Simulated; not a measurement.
# Fe2O6Ba2, r2SCAN: a self-consistent calculation at fixed positions

Program: an electronic-structure code (development build), plane waves with its own PAW datasets. The cell is a known structure type with other elements put in, at an estimated volume. It was generated, and needn't be a real material.

## Input

Lengths are in Å, energies in eV and positions fractional. Keys for the starting density, mixing and convergence are left out.

```yaml
crystal:
  lattice:
    - [3.82742684, 0.0, 0.0]
    - [0.0, 3.82742684, 0.0]
    - [0.0, 0.0, 7.65485368]
  atoms:
    - { symbol: Fe, position: [0.0, 0.0, 0.0], spin: 4.0 }
    - { symbol: Fe, position: [0.0, 0.0, 0.5], spin: 4.0 }
    - { symbol: O, position: [0.5, 0.0, 0.0] }
    - { symbol: O, position: [0.5, 0.0, 0.5] }
    - { symbol: O, position: [0.0, 0.5, 0.0] }
    - { symbol: O, position: [0.0, 0.5, 0.5] }
    - { symbol: O, position: [0.0, 0.0, 0.25] }
    - { symbol: O, position: [0.0, 0.0, 0.75] }
    - { symbol: Ba, position: [0.5, 0.5, 0.25] }
    - { symbol: Ba, position: [0.5, 0.5, 0.75] }
kpoints:
  mp_grid: { grid: [5, 5, 3], shift: [0.0, 0.0, 0.0] }
magnetization:
  spin_polarized: true
scf:
  occupations: { method: fermi_dirac, width: 0.011 }
hamiltonian:
  pseudopotentials: { kind: paw }
  xc: r2scan
basis:
  ecutwfc: 500
```

## Result

- Free energy: -24318.0237 eV per cell, -2431.8024 eV per atom (its zero depends on the PAW datasets)
- Energy extrapolated to zero smearing: -24318.0235 eV per cell
- Valence electrons: 88
- k-points at the start of the run: 12
- Spin: collinear
- Total spin moment of the cell: about 7.6 μB

Electrons near each atom are the smooth valence density's integral over a sphere (radii in Å: Fe 1.40, O 0.95, Ba 1.40). The spheres may overlap, only waves up to 11 Å⁻¹ are summed, and the values aren't ionic charges. The spin moments are the program's own, from other spheres that don't overlap.

| Atom | Electrons | Spin moment, μB |
|---|---|---|
| Fe 1 | 16.70 | 3.06 |
| Fe 2 | 16.70 | 3.06 |
| O 3 | 5.75 | 0.14 |
| O 4 | 5.75 | 0.14 |
| O 5 | 5.75 | 0.14 |
| O 6 | 5.75 | 0.14 |
| O 7 | 5.75 | 0.16 |
| O 8 | 5.75 | 0.16 |
| Ba 9 | 7.54 | 0.01 |
| Ba 10 | 7.54 | 0.01 |

Long-wave Fourier components of the smooth valence density, as its integral over the cell times exp(-iG·r), in electrons:

| h k l | d, Å | Re | Im |
|---|---|---|---|
| 0 0 2 | 3.827 | 25.0 | 0.00 |
| 0 1 0 | 3.827 | 25.1 | 0.00 |
| 1 0 0 | 3.827 | 25.1 | 0.00 |
| 0 1 2 | 2.706 | 18.1 | 0.00 |
| 0 1 -2 | 2.706 | 18.1 | 0.00 |
| 1 0 2 | 2.706 | 18.1 | 0.00 |
| 1 0 -2 | 2.706 | 18.1 | 0.00 |
| 1 1 0 | 2.706 | 18.1 | 0.00 |
| 1 -1 0 | 2.706 | 18.1 | 0.00 |
| 1 1 2 | 2.210 | -5.60 | 0.00 |
| 1 1 -2 | 2.210 | -5.60 | 0.00 |
| 1 -1 2 | 2.210 | -5.60 | 0.00 |
| 1 -1 -2 | 2.210 | -5.60 | 0.00 |
| 0 0 4 | 1.914 | 34.4 | 0.00 |

This state isn't known to be the ground state.
